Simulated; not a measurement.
# Li3LaBi2, r2SCAN: a self-consistent calculation at fixed positions

Program: an electronic-structure code (development build), plane waves with its own PAW datasets. The cell is a slab in vacuum. It was generated, and needn't be a real material.

## Input

Lengths are in Å, energies in eV and positions fractional. Keys for the starting density, mixing and convergence are left out.

```yaml
crystal:
  lattice:
    - [4.615961, 0.0, 0.0]
    - [-0.161592, -7.447117, 0.0]
    - [0.0, 0.0, 13.468359]
  atoms:
    - { symbol: Li, position: [0.578933, 0.657872, 0.150924] }
    - { symbol: Li, position: [0.087451, 0.368774, 0.25609] }
    - { symbol: Li, position: [0.081037, 0.512281, 0.059628] }
    - { symbol: La, position: [0.071703, 0.012198, 0.053268] }
    - { symbol: Bi, position: [0.588898, 0.269705, 0.157913] }
    - { symbol: Bi, position: [0.074018, 0.761059, 0.254945] }
kpoints:
  mp_grid: { grid: [4, 3, 1], shift: [0.0, 0.5, 0.0] }
magnetization:
  spin_polarized: false
scf:
  occupations: { method: fermi_dirac }
  lower_state_search: "off"
hamiltonian:
  pseudopotentials: { kind: paw }
  xc: r2scan
basis:
  ecutwfc: 500
```

## Result

- Free energy: -31702.9073 eV per cell, -5283.8179 eV per atom (its zero depends on the PAW datasets)
- Energy extrapolated to zero smearing: -31702.8518 eV per cell
- Valence electrons: 50
- k-points at the start of the run: 7
- Spin: not polarised

Electrons near each atom are the smooth valence density's integral over a sphere (radii in Å: Li 1.40, La 1.40, Bi 1.40). The spheres may overlap, only waves up to 11 Å⁻¹ are summed, and the values aren't ionic charges.

| Atom | Electrons |
|---|---|
| Li 1 | 2.64 |
| Li 2 | 2.55 |
| Li 3 | 2.42 |
| La 4 | 8.13 |
| Bi 5 | 12.97 |
| Bi 6 | 12.87 |

Long-wave Fourier components of the smooth valence density, as its integral over the cell times exp(-iG·r), in electrons:

| h k l | d, Å | Re | Im |
|---|---|---|---|
| 0 0 1 | 13.468 | 21.4 | -36.5 |
| 0 1 0 | 7.447 | 2.26 | -0.04 |
| 0 0 2 | 6.734 | -13.2 | -20.9 |
| 0 1 1 | 6.517 | 5.77 | -5.32 |
| 0 1 -1 | 6.517 | 1.85 | -8.00 |
| 0 1 2 | 4.995 | -4.11 | -6.80 |
| 0 1 -2 | 4.995 | 15.3 | -5.83 |
| 1 0 0 | 4.615 | 8.18 | -3.05 |
| 0 0 3 | 4.489 | -7.61 | 2.90 |
| 1 0 1 | 4.366 | -1.10 | -4.50 |
| 1 0 -1 | 4.366 | 2.21 | 5.31 |
| 1 -1 0 | 3.961 | -3.37 | -17.0 |
| 1 1 0 | 3.885 | 12.9 | 12.2 |
| 0 1 3 | 3.845 | -5.38 | 5.44 |

This state isn't known to be the ground state.
